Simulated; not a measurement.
# Nb2, PBE: a self-consistent calculation at fixed positions

Program: an electronic-structure code (development build), plane waves with its own PAW datasets. The system is an isolated atom, molecule or cluster in a periodic box.

## Input

Lengths are in Å, energies in eV and positions fractional. Keys for the starting density, mixing and convergence are left out.

```yaml
crystal:
  lattice:
    - [8.972175, 0.0, 0.0]
    - [0.0, 8.841987, 0.0]
    - [0.0, 0.0, 10.347176]
  atoms:
    - { symbol: Nb, position: [0.98441, 0.041231, 0.619608] }
    - { symbol: Nb, position: [0.078917, 0.378001, 0.551886] }
kpoints:
  mp_grid: { grid: [1, 1, 1], shift: [0.0, 0.0, 0.0] }
magnetization:
  spin_polarized: false
scf:
  occupations: { method: fermi_dirac }
  lower_state_search: "off"
hamiltonian:
  pseudopotentials: { kind: paw }
  xc: pbe
basis:
  ecutwfc: 420
```

## Result

- Free energy: -9090.0135 eV per cell, -4545.0067 eV per atom (its zero depends on the PAW datasets)
- Energy extrapolated to zero smearing: -9089.6670 eV per cell
- Valence electrons: 26
- k-points at the start of the run: 1
- Spin: not polarised

Electrons near each atom are the smooth valence density's integral over a sphere (radii in Å: Nb 1.40). The spheres may overlap, only waves up to 11 Å⁻¹ are summed, and the values aren't ionic charges.

| Atom | Electrons |
|---|---|
| Nb 1 | 10.95 |
| Nb 2 | 10.95 |

Long-wave Fourier components of the smooth valence density, as its integral over the cell times exp(-iG·r), in electrons:

| h k l | d, Å | Re | Im |
|---|---|---|---|
| 0 0 1 | 10.347 | -20.3 | 12.2 |
| 1 0 0 | 8.972 | 22.2 | -4.48 |
| 0 1 0 | 8.842 | 2.99 | -11.5 |
| 1 0 1 | 6.779 | -16.4 | 14.9 |
| 1 0 -1 | 6.779 | -18.4 | -6.49 |
| 0 1 1 | 6.722 | 4.18 | 14.3 |
| 0 1 -1 | 6.722 | -4.94 | 4.87 |
| 1 1 0 | 6.298 | 0.28 | -5.06 |
| 1 -1 0 | 6.298 | 6.93 | 14.2 |
| 1 1 1 | 5.380 | 4.07 | 7.74 |
| 1 1 -1 | 5.380 | -0.29 | 0.44 |
| 1 -1 1 | 5.380 | -9.77 | -6.40 |
| 1 -1 -1 | 5.380 | 1.51 | -17.5 |
| 0 0 2 | 5.174 | 8.71 | -16.2 |

This state isn't known to be the ground state.
